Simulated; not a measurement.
# Ca2O10RbTa3, PBE: a self-consistent calculation at fixed positions

Program: an electronic-structure code (development build), plane waves with its own PAW datasets. The cell matches entry 1522042 of the Crystallography Open Database, at 1.005 times its volume per atom.

## Input

Lengths are in Å, energies in eV and positions fractional. Keys for the starting density, mixing and convergence are left out.

```yaml
crystal:
  lattice:
    - [3.86354, 0.0, 0.0]
    - [0.0, 3.86354, 0.0]
    - [0.0, 0.0, 15.068338]
  atoms:
    - { symbol: Ca, position: [0.5, 0.5, 0.146] }
    - { symbol: Ca, position: [0.5, 0.5, 0.854] }
    - { symbol: O, position: [0.0, 0.0, 0.404] }
    - { symbol: O, position: [0.0, 0.0, 0.596] }
    - { symbol: O, position: [0.0, 0.5, 0.264] }
    - { symbol: O, position: [0.5, 0.0, 0.264] }
    - { symbol: O, position: [0.0, 0.5, 0.736] }
    - { symbol: O, position: [0.5, 0.0, 0.736] }
    - { symbol: O, position: [0.0, 0.5, 0.0] }
    - { symbol: O, position: [0.5, 0.0, 0.0] }
    - { symbol: O, position: [0.0, 0.0, 0.122] }
    - { symbol: O, position: [0.0, 0.0, 0.878] }
    - { symbol: Rb, position: [0.5, 0.5, 0.5] }
    - { symbol: Ta, position: [0.0, 0.0, 0.0] }
    - { symbol: Ta, position: [0.0, 0.0, 0.2835] }
    - { symbol: Ta, position: [0.0, 0.0, 0.7165] }
kpoints:
  mp_grid: { grid: [5, 5, 2], shift: [0.0, 0.0, 0.5] }
magnetization:
  spin_polarized: false
scf:
  occupations: { method: fermi_dirac }
  lower_state_search: "off"
hamiltonian:
  pseudopotentials: { kind: paw }
  xc: pbe
basis:
  ecutwfc: 420
```

## Result

- Free energy: -42392.2069 eV per cell, -2649.5129 eV per atom (its zero depends on the PAW datasets)
- Energy extrapolated to zero smearing: -42392.2069 eV per cell
- Valence electrons: 128
- k-points at the start of the run: 6
- Spin: not polarised

Electrons near each atom are the smooth valence density's integral over a sphere (radii in Å: Ca 1.40, O 0.95, Rb 1.40, Ta 1.40). The spheres may overlap, only waves up to 11 Å⁻¹ are summed, and the values aren't ionic charges.

| Atom | Electrons |
|---|---|
| Ca 1 | 8.34 |
| Ca 2 | 8.34 |
| O 3 | 5.69 |
| O 4 | 5.69 |
| O 5 | 5.83 |
| O 6 | 5.83 |
| O 7 | 5.83 |
| O 8 | 5.83 |
| O 9 | 5.87 |
| O 10 | 5.87 |
| O 11 | 5.81 |
| O 12 | 5.81 |
| Rb 13 | 7.45 |
| Ta 14 | 12.81 |
| Ta 15 | 12.21 |
| Ta 16 | 12.21 |

Long-wave Fourier components of the smooth valence density, as its integral over the cell times exp(-iG·r), in electrons:

| h k l | d, Å | Re | Im |
|---|---|---|---|
| 0 0 1 | 15.068 | 18.9 | 0.00 |
| 0 0 2 | 7.534 | -12.8 | 0.00 |
| 0 0 3 | 5.023 | 12.4 | 0.00 |
| 0 1 0 | 3.864 | 26.4 | 0.00 |
| 1 0 0 | 3.864 | 26.4 | 0.00 |
| 0 0 4 | 3.767 | 24.1 | 0.00 |
| 0 1 1 | 3.743 | 0.94 | 0.00 |
| 0 1 -1 | 3.743 | 0.94 | 0.00 |
| 1 0 1 | 3.743 | 0.94 | 0.00 |
| 1 0 -1 | 3.743 | 0.94 | 0.00 |
| 0 1 2 | 3.438 | -3.81 | 0.00 |
| 0 1 -2 | 3.438 | -3.81 | 0.00 |
| 1 0 2 | 3.438 | -3.81 | 0.00 |
| 1 0 -2 | 3.438 | -3.81 | 0.00 |

This state isn't known to be the ground state.
